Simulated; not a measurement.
# Cl6Y2, a composed functional: a self-consistent calculation at fixed positions

Program: an electronic-structure code (development build), plane waves with its own PAW datasets. The cell is a known structure type with other elements put in, at an estimated volume. It was generated, and needn't be a real material.

## Input

Lengths are in Å, energies in eV and positions fractional. Keys for the starting density, mixing and convergence are left out.

```yaml
crystal:
  lattice:
    - [3.738938, 6.476029, 0.0]
    - [-3.738938, 6.476029, 0.0]
    - [0.0, 0.0, 4.167335]
  atoms:
    - { symbol: Cl, position: [0.2971, 0.0858, 0.25] }
    - { symbol: Cl, position: [0.9142, 0.3829, 0.75] }
    - { symbol: Cl, position: [0.6171, 0.2971, 0.25] }
    - { symbol: Cl, position: [0.7029, 0.9142, 0.75] }
    - { symbol: Cl, position: [0.0858, 0.6171, 0.25] }
    - { symbol: Cl, position: [0.3829, 0.7029, 0.75] }
    - { symbol: "Y", position: [0.6667, 0.6666, 0.25] }
    - { symbol: "Y", position: [0.3334, 0.3333, 0.75] }
kpoints:
  mp_grid: { grid: [3, 3, 4], shift: [0.0, 0.0, 0.0] }
magnetization:
  spin_polarized: false
scf:
  occupations: { method: fermi_dirac }
  lower_state_search: "off"
hamiltonian:
  pseudopotentials: { kind: paw }
  xc: { exchange: rpbe, correlation: none }
basis:
  ecutwfc: 420
```

## Result

- Free energy: -14011.8779 eV per cell, -1751.4847 eV per atom (its zero depends on the PAW datasets)
- Energy extrapolated to zero smearing: -14011.8779 eV per cell
- Valence electrons: 64
- k-points at the start of the run: 15
- Spin: not polarised

Electrons near each atom are the smooth valence density's integral over a sphere (radii in Å: Cl 1.28, Y 1.40). The spheres may overlap, only waves up to 11 Å⁻¹ are summed, and the values aren't ionic charges.

| Atom | Electrons |
|---|---|
| Cl 1 | 6.25 |
| Cl 2 | 6.25 |
| Cl 3 | 6.25 |
| Cl 4 | 6.25 |
| Cl 5 | 6.25 |
| Cl 6 | 6.25 |
| Y 7 | 8.57 |
| Y 8 | 8.57 |

Long-wave Fourier components of the smooth valence density, as the integral over the cell of the density times exp(-iG·r), in electrons:

| h k l | d, Å | Re | Im |
|---|---|---|---|
| 0 1 0 | 6.476 | -10.8 | 0.00 |
| 1 0 0 | 6.476 | -10.8 | 0.00 |
| 1 1 0 | 6.476 | -10.8 | 0.00 |
| 1 -1 0 | 3.739 | 2.22 | -0.01 |
| 1 2 0 | 3.739 | 2.22 | 0.00 |
| 2 1 0 | 3.739 | 2.22 | 0.00 |
| 0 1 1 | 3.504 | 3.49 | 0.00 |
| 0 1 -1 | 3.504 | -3.49 | 0.00 |
| 1 0 1 | 3.504 | 3.49 | 0.00 |
| 1 0 -1 | 3.504 | -3.49 | 0.00 |
| 1 1 1 | 3.504 | -3.49 | 0.00 |
| 1 1 -1 | 3.504 | 3.49 | 0.00 |
| 0 2 0 | 3.238 | -7.40 | 0.00 |
| 2 0 0 | 3.238 | -7.40 | 0.00 |

This state isn't known to be the ground state.
